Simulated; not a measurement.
# Al2O4H2, r2SCAN: a self-consistent calculation at fixed positions

Program: an electronic-structure code (development build), plane waves with its own PAW datasets. The cell is disordered. It was generated, and needn't be a real material.

## Input

Lengths are in Å, energies in eV and positions fractional. Keys for the starting density, mixing and convergence are left out.

```yaml
crystal:
  lattice:
    - [4.364346, -0.187722, -0.961731]
    - [-0.678972, 3.390191, -0.442042]
    - [-0.650275, 0.270564, 4.387573]
  atoms:
    - { symbol: Al, position: [0.288181, 0.768772, 0.765928] }
    - { symbol: Al, position: [0.116376, 0.414791, 0.198271] }
    - { symbol: O, position: [0.556721, 0.906397, 0.44343] }
    - { symbol: O, position: [0.730887, 0.363149, 0.705015] }
    - { symbol: O, position: [0.848107, 0.873545, 0.863874] }
    - { symbol: O, position: [0.886399, 0.855655, 0.328027] }
    - { symbol: H, position: [0.676035, 0.09975, 0.090698] }
    - { symbol: H, position: [0.259764, 0.958158, 0.159139] }
kpoints:
  mp_grid: { grid: [5, 5, 5], shift: [0.5, 0.0, 0.0] }
magnetization:
  spin_polarized: false
scf:
  occupations: { method: fermi_dirac }
  lower_state_search: "off"
hamiltonian:
  pseudopotentials: { kind: paw }
  xc: r2scan
basis:
  ecutwfc: 500
```

## Result

- Free energy: -3370.1706 eV per cell, -421.2713 eV per atom (its zero depends on the PAW datasets)
- Energy extrapolated to zero smearing: -3370.1308 eV per cell
- Valence electrons: 32
- k-points at the start of the run: 63
- Spin: not polarised

Electrons near each atom are the smooth valence density's integral over a sphere (radii in Å: Al 1.40, O 0.95, H 0.66). The spheres may overlap, only waves up to 11 Å⁻¹ are summed, and the values aren't ionic charges.

| Atom | Electrons |
|---|---|
| Al 1 | 2.17 |
| Al 2 | 2.33 |
| O 3 | 5.55 |
| O 4 | 5.48 |
| O 5 | 5.59 |
| O 6 | 5.59 |
| H 7 | 0.57 |
| H 8 | 0.65 |

Long-wave Fourier components of the smooth valence density, as the integral over the cell of the density times exp(-iG·r), in electrons:

| h k l | d, Å | Re | Im |
|---|---|---|---|
| 0 0 1 | 4.120 | -3.65 | 1.46 |
| 1 0 0 | 4.063 | 1.59 | 12.2 |
| 1 0 -1 | 3.654 | 8.50 | -1.32 |
| 0 1 0 | 3.388 | 7.56 | 6.21 |
| 1 -1 0 | 2.963 | 1.87 | 0.23 |
| 0 1 -1 | 2.787 | -5.19 | 3.26 |
| 1 -1 -1 | 2.621 | 0.60 | 0.58 |
| 0 1 1 | 2.474 | 3.07 | -5.16 |
| 1 0 1 | 2.468 | -0.16 | -1.32 |
| 1 1 -1 | 2.367 | 0.18 | -1.48 |
| 1 1 0 | 2.347 | -0.96 | 4.26 |
| 1 -1 1 | 2.235 | 4.73 | -2.80 |
| 1 0 -2 | 2.198 | -0.19 | -5.76 |
| 2 0 -1 | 2.172 | -3.47 | 6.95 |

This state isn't known to be the ground state.
